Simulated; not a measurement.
# Cs2Ho2Zn2Te6, r2SCAN: a self-consistent calculation at fixed positions

Program: an electronic-structure code (development build), plane waves with its own PAW datasets. The cell is a known structure type with other elements put in, then strained and with its atoms displaced. It was generated, and needn't be a real material.

## Input

Lengths are in Å, energies in eV and positions fractional. Keys for the starting density, mixing and convergence are left out.

```yaml
crystal:
  lattice:
    - [4.409973, 0.013045, 0.040308]
    - [2.179911, -8.367621, -0.012313]
    - [-0.106779, -0.044744, -12.004862]
  atoms:
    - { symbol: Cs, position: [0.732789, 0.519713, 0.755669] }
    - { symbol: Cs, position: [0.242403, 0.468911, 0.234087] }
    - { symbol: Ho, position: [0.984056, 0.001359, 0.986366], spin: 4.0 }
    - { symbol: Ho, position: [0.013166, 0.012692, 0.493979], spin: -4.0 }
    - { symbol: Zn, position: [0.454647, 0.073197, 0.735801] }
    - { symbol: Zn, position: [0.563446, 0.94234, 0.25007] }
    - { symbol: Te, position: [0.33457, 0.245532, 0.949509] }
    - { symbol: Te, position: [0.610016, 0.76857, 0.452555] }
    - { symbol: Te, position: [0.605763, 0.758298, 0.031191] }
    - { symbol: Te, position: [0.395036, 0.238351, 0.552686] }
    - { symbol: Te, position: [0.046191, 0.905545, 0.742582] }
    - { symbol: Te, position: [0.896519, 0.119335, 0.243881] }
kpoints:
  mp_grid: { grid: [4, 2, 2], shift: [0.0, 0.0, 0.0] }
magnetization:
  spin_polarized: true
scf:
  occupations: { method: fermi_dirac }
hamiltonian:
  pseudopotentials: { kind: paw }
  xc: r2scan
basis:
  ecutwfc: 500
```

## Result

- Free energy: -82670.6833 eV per cell, -6889.2236 eV per atom (its zero depends on the PAW datasets)
- Energy extrapolated to zero smearing: -82670.6694 eV per cell
- Valence electrons: 180
- k-points at the start of the run: 12
- Spin: collinear
- Total spin moment of the cell: about 0.0 μB

Electrons near each atom are the smooth valence density's integral over a sphere (radii in Å: Cs 1.40, Ho 1.40, Zn 1.40, Te 1.40). The spheres may overlap, only waves up to 11 Å⁻¹ are summed, and the values aren't ionic charges. The spin moments are the program's own, from other spheres that don't overlap.

| Atom | Electrons | Spin moment, μB |
|---|---|---|
| Cs 1 | 6.68 | 0.00 |
| Cs 2 | 6.67 | 0.00 |
| Ho 3 | 18.71 | 3.87 |
| Ho 4 | 18.73 | -3.86 |
| Zn 5 | 11.21 | 0.00 |
| Zn 6 | 11.15 | 0.00 |
| Te 7 | 14.20 | 0.02 |
| Te 8 | 14.18 | -0.02 |
| Te 9 | 14.18 | 0.02 |
| Te 10 | 14.26 | -0.01 |
| Te 11 | 14.29 | 0.00 |
| Te 12 | 14.29 | 0.00 |

Long-wave Fourier components of the smooth valence density, as the integral over the cell of the density times exp(-iG·r), in electrons:

| h k l | d, Å | Re | Im |
|---|---|---|---|
| 0 0 1 | 12.003 | 0.37 | 3.25 |
| 0 1 0 | 8.374 | 71.6 | -5.12 |
| 0 1 1 | 6.892 | 1.49 | 2.77 |
| 0 1 -1 | 6.844 | -8.37 | -0.30 |
| 0 0 2 | 6.002 | 20.9 | 1.61 |
| 0 1 2 | 4.896 | 5.70 | 5.10 |
| 0 1 -2 | 4.861 | 12.6 | 1.49 |
| 1 0 0 | 4.270 | 0.18 | 2.47 |
| 1 1 0 | 4.258 | -0.43 | 0.54 |
| 0 2 0 | 4.187 | 12.3 | -2.71 |
| 1 0 -1 | 4.048 | -13.2 | -0.81 |
| 1 1 -1 | 4.033 | 4.59 | 0.40 |
| 0 0 3 | 4.001 | 3.36 | 6.15 |
| 1 0 1 | 3.999 | 19.7 | 1.57 |

This state isn't known to be the ground state. An open f shell has many self-consistent states, and a run often ends in a higher one.
